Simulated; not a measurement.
# Ni5Pt, r2SCAN: a self-consistent calculation at fixed positions

Program: an electronic-structure code (development build), plane waves with its own PAW datasets. The cell is a known structure type with other elements put in, then strained and with its atoms displaced. It was generated, and needn't be a real material.

## Input

Lengths are in Å, energies in eV and positions fractional. Keys for the starting density, mixing and convergence are left out.

```yaml
crystal:
  lattice:
    - [2.105706, 3.914319, -0.126214]
    - [-2.187073, 3.961297, -0.117711]
    - [-0.007115, -0.117837, 3.948735]
  atoms:
    - { symbol: Ni, position: [0.335256, 0.359221, 0.973672] }
    - { symbol: Ni, position: [0.682506, 0.649936, 0.00219] }
    - { symbol: Ni, position: [0.515173, 0.501581, 0.496951] }
    - { symbol: Ni, position: [0.527187, 0.007387, 0.525314] }
    - { symbol: Ni, position: [0.987, 0.510612, 0.509194] }
    - { symbol: Pt, position: [0.006623, 0.99444, 0.992343] }
kpoints:
  mp_grid: { grid: [5, 5, 5], shift: [0.0, 0.5, 0.5] }
magnetization:
  spin_polarized: false
scf:
  occupations: { method: fermi_dirac }
  lower_state_search: "off"
hamiltonian:
  pseudopotentials: { kind: paw }
  xc: r2scan
basis:
  ecutwfc: 500
```

## Result

- Free energy: -41760.6013 eV per cell, -6960.1002 eV per atom (its zero depends on the PAW datasets)
- Energy extrapolated to zero smearing: -41760.4280 eV per cell
- Valence electrons: 108
- k-points at the start of the run: 63
- Spin: not polarised

Electrons near each atom are the smooth valence density's integral over a sphere (radii in Å: Ni 1.38, Pt 1.40). The spheres may overlap, only waves up to 11 Å⁻¹ are summed, and the values aren't ionic charges.

| Atom | Electrons |
|---|---|
| Ni 1 | 18.37 |
| Ni 2 | 18.32 |
| Ni 3 | 18.34 |
| Ni 4 | 18.44 |
| Ni 5 | 18.59 |
| Pt 6 | 17.08 |

Long-wave Fourier components of the smooth valence density, as its integral over the cell times exp(-iG·r), in electrons:

| h k l | d, Å | Re | Im |
|---|---|---|---|
| 0 0 1 | 3.943 | -1.91 | 5.93 |
| 1 1 0 | 3.932 | -14.2 | 2.43 |
| 0 1 0 | 3.802 | -20.2 | 1.44 |
| 1 0 0 | 3.734 | -15.5 | 5.41 |
| 1 1 -1 | 2.873 | 14.9 | 2.73 |
| 0 1 -1 | 2.772 | 5.48 | -0.24 |
| 1 0 -1 | 2.757 | 9.05 | -2.50 |
| 1 1 1 | 2.703 | 8.89 | -3.67 |
| 0 1 1 | 2.703 | 8.92 | 1.30 |
| 1 0 1 | 2.668 | 12.0 | -5.58 |
| 1 2 0 | 2.259 | 19.0 | 1.42 |
| 2 1 0 | 2.216 | 18.1 | -6.67 |
| 1 -1 0 | 2.146 | 18.1 | -2.38 |
| 1 2 -1 | 2.003 | 36.3 | -6.44 |

This state isn't known to be the ground state.
